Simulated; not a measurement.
# Nb3Ge6, PBE: a self-consistent calculation at fixed positions

Program: an electronic-structure code (development build), plane waves with its own PAW datasets. The cell is disordered. It was generated, and needn't be a real material.

## Input

Lengths are in Å, energies in eV and positions fractional. Keys for the starting density, mixing and convergence are left out.

```yaml
crystal:
  lattice:
    - [4.54395, 0.524039, 0.282267]
    - [-0.211249, 5.983232, -0.72129]
    - [-0.543157, 0.83594, 5.70608]
  atoms:
    - { symbol: Nb, position: [0.284633, 0.596156, 0.775071] }
    - { symbol: Nb, position: [0.586308, 0.159353, 0.878042] }
    - { symbol: Nb, position: [0.995152, 0.03367, 0.527327] }
    - { symbol: Ge, position: [0.107463, 0.336125, 0.127067] }
    - { symbol: Ge, position: [0.601461, 0.406318, 0.252404] }
    - { symbol: Ge, position: [0.698448, 0.752769, 0.078947] }
    - { symbol: Ge, position: [0.777894, 0.633706, 0.543452] }
    - { symbol: Ge, position: [0.480382, 0.034755, 0.313308] }
    - { symbol: Ge, position: [0.124387, 0.950803, 0.020773] }
kpoints:
  mp_grid: { grid: [4, 3, 3], shift: [0.5, 0.0, 0.0] }
magnetization:
  spin_polarized: false
scf:
  occupations: { method: fermi_dirac }
  lower_state_search: "off"
hamiltonian:
  pseudopotentials: { kind: paw }
  xc: pbe
basis:
  ecutwfc: 420
```

## Result

- Free energy: -39420.5783 eV per cell, -4380.0643 eV per atom (its zero depends on the PAW datasets)
- Energy extrapolated to zero smearing: -39420.4604 eV per cell
- Valence electrons: 123
- k-points at the start of the run: 18
- Spin: not polarised

Electrons near each atom are the smooth valence density's integral over a sphere (radii in Å: Nb 1.40, Ge 1.40). The spheres may overlap, only waves up to 11 Å⁻¹ are summed, and the values aren't ionic charges.

| Atom | Electrons |
|---|---|
| Nb 1 | 11.33 |
| Nb 2 | 11.49 |
| Nb 3 | 11.37 |
| Ge 4 | 13.30 |
| Ge 5 | 13.45 |
| Ge 6 | 13.29 |
| Ge 7 | 13.13 |
| Ge 8 | 13.57 |
| Ge 9 | 13.43 |

Long-wave Fourier components of the smooth valence density, as the integral over the cell of the density times exp(-iG·r), in electrons:

| h k l | d, Å | Re | Im |
|---|---|---|---|
| 0 1 0 | 6.012 | 6.71 | 0.02 |
| 0 0 1 | 5.789 | 13.8 | -17.1 |
| 1 0 0 | 4.570 | -5.97 | 8.35 |
| 0 1 1 | 4.234 | -7.92 | -6.01 |
| 0 1 -1 | 4.109 | 14.8 | -0.73 |
| 1 1 0 | 3.771 | -5.81 | -4.50 |
| 1 0 -1 | 3.619 | -6.78 | -19.6 |
| 1 0 1 | 3.556 | 5.64 | -3.01 |
| 1 -1 0 | 3.519 | 13.9 | -11.4 |
| 1 1 1 | 3.166 | -12.7 | 15.6 |
| 1 1 -1 | 3.154 | 11.7 | -10.8 |
| 1 -1 -1 | 3.049 | 6.98 | 11.7 |
| 0 2 0 | 3.006 | 10.9 | -5.60 |
| 1 -1 1 | 2.966 | -7.22 | 2.44 |

This state isn't known to be the ground state.
